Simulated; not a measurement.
# BaTiO3, r2SCANh: a self-consistent calculation at fixed positions

Program: an electronic-structure code (development build), plane waves with its own PAW datasets. The cell matches entry 1559963 of the Crystallography Open Database, at 1.017 times its volume per atom.

## Input

Lengths are in Å, energies in eV and positions fractional. Keys for the starting density, mixing and convergence are left out.

```yaml
crystal:
  lattice:
    - [4.05861718, 0.0, 0.0]
    - [0.0, 4.05861718, 0.0]
    - [0.0, 0.0, 4.05861718]
  atoms:
    - { symbol: Ba, position: [0.0, 0.0, 0.0] }
    - { symbol: Ti, position: [0.5, 0.5, 0.5] }
    - { symbol: O, position: [0.5, 0.5, 0.0] }
    - { symbol: O, position: [0.0, 0.5, 0.5] }
    - { symbol: O, position: [0.5, 0.0, 0.5] }
kpoints:
  mp_grid: { grid: [2, 2, 2], shift: [0, 0, 0] }
magnetization:
  spin_polarized: false
scf:
  occupations: { method: fermi_dirac }
hamiltonian:
  pseudopotentials: { kind: paw }
  xc: r2scanh
basis:
  ecutwfc: 500
```

## Result

The hybrid ran on the mesh above. Its free energy and density were then corrected to a 5×5×5 mesh, by adding the change that an r2SCAN run showed between the two meshes.

- Free energy: -10182.6968 eV per cell, -2036.5394 eV per atom (its zero depends on the PAW datasets)
- Valence electrons: 40
- k-points at the start of the run: 4
- Spin: not polarised

Electrons near each atom are the smooth valence density's integral over a sphere (radii in Å: Ba 1.40, Ti 1.40, O 0.95). The spheres may overlap, only waves up to 11 Å⁻¹ are summed, and the values aren't ionic charges.

| Atom | Electrons |
|---|---|
| Ba 1 | 7.40 |
| Ti 2 | 11.37 |
| O 3 | 5.73 |
| O 4 | 5.73 |
| O 5 | 5.73 |

Long-wave Fourier components of the smooth valence density, as its integral over the cell times exp(-iG·r), in electrons:

| h k l | d, Å | Re | Im |
|---|---|---|---|
| 0 0 1 | 4.059 | -8.50 | 0.00 |
| 0 1 0 | 4.059 | -8.50 | 0.00 |
| 1 0 0 | 4.059 | -8.50 | 0.00 |
| 0 1 1 | 2.870 | 5.54 | 0.00 |
| 0 1 -1 | 2.870 | 5.54 | 0.00 |
| 1 0 1 | 2.870 | 5.54 | 0.00 |
| 1 0 -1 | 2.870 | 5.54 | 0.00 |
| 1 1 0 | 2.870 | 5.54 | 0.00 |
| 1 -1 0 | 2.870 | 5.54 | 0.00 |
| 1 1 1 | 2.343 | 7.31 | 0.00 |
| 1 1 -1 | 2.343 | 7.31 | 0.00 |
| 1 -1 1 | 2.343 | 7.31 | 0.00 |
| 1 -1 -1 | 2.343 | 7.31 | 0.00 |
| 0 0 2 | 2.029 | 15.1 | 0.00 |

This state isn't known to be the ground state.
